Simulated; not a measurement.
# NdSi2Ru3, PBE: a self-consistent calculation at fixed positions

Program: an electronic-structure code (development build), plane waves with its own PAW datasets. The cell is a known structure type with other elements put in, then strained and with its atoms displaced. It was generated, and needn't be a real material.

## Input

Lengths are in Å, energies in eV and positions fractional. Keys for the starting density, mixing and convergence are left out.

```yaml
crystal:
  lattice:
    - [6.076687, 0.013701, 0.055345]
    - [-3.026478, 5.295388, -0.036034]
    - [0.030081, -0.005247, 3.326854]
  atoms:
    - { symbol: Nd, position: [0.990494, 0.997703, 0.94844] }
    - { symbol: Si, position: [0.310225, 0.632943, 0.014735] }
    - { symbol: Si, position: [0.640218, 0.321199, 0.038325] }
    - { symbol: Ru, position: [0.484577, 0.993015, 0.513858] }
    - { symbol: Ru, position: [0.490169, 0.493719, 0.536105] }
    - { symbol: Ru, position: [0.014083, 0.503638, 0.472887] }
kpoints:
  mp_grid: { grid: [4, 4, 5], shift: [0.5, 0.0, 0.0] }
magnetization:
  spin_polarized: false
scf:
  occupations: { method: fermi_dirac }
  lower_state_search: "off"
hamiltonian:
  pseudopotentials: { kind: paw }
  xc: pbe
basis:
  ecutwfc: 420
```

## Result

- Free energy: -26239.8970 eV per cell, -4373.3162 eV per atom (its zero depends on the PAW datasets)
- Energy extrapolated to zero smearing: -26239.5732 eV per cell
- Valence electrons: 70
- k-points at the start of the run: 40
- Spin: not polarised

Electrons near each atom are the smooth valence density's integral over a sphere (radii in Å: Nd 1.40, Si 1.40, Ru 1.40). The spheres may overlap, only waves up to 11 Å⁻¹ are summed, and the values aren't ionic charges.

| Atom | Electrons |
|---|---|
| Nd 1 | 11.43 |
| Si 2 | 4.23 |
| Si 3 | 3.89 |
| Ru 4 | 15.19 |
| Ru 5 | 15.37 |
| Ru 6 | 15.33 |

Long-wave Fourier components of the smooth valence density, as its integral over the cell times exp(-iG·r), in electrons:

| h k l | d, Å | Re | Im |
|---|---|---|---|
| 0 1 0 | 5.302 | -5.86 | 0.09 |
| 1 0 0 | 5.282 | -5.57 | -3.15 |
| 1 -1 0 | 5.262 | -5.18 | 0.93 |
| 0 0 1 | 3.326 | -21.5 | 3.35 |
| 1 1 0 | 3.061 | -1.09 | 1.95 |
| 1 -2 0 | 3.049 | -1.15 | -0.46 |
| 2 -1 0 | 3.038 | -1.17 | 3.25 |
| 1 -1 1 | 2.834 | 14.0 | 4.93 |
| 1 0 1 | 2.833 | 13.9 | 0.08 |
| 0 1 -1 | 2.822 | 13.6 | -2.67 |
| 0 1 1 | 2.814 | 13.4 | 2.10 |
| 1 0 -1 | 2.797 | 13.6 | 4.71 |
| 1 -1 -1 | 2.790 | 14.0 | -4.89 |
| 0 2 0 | 2.651 | 30.3 | 0.95 |

This state isn't known to be the ground state.
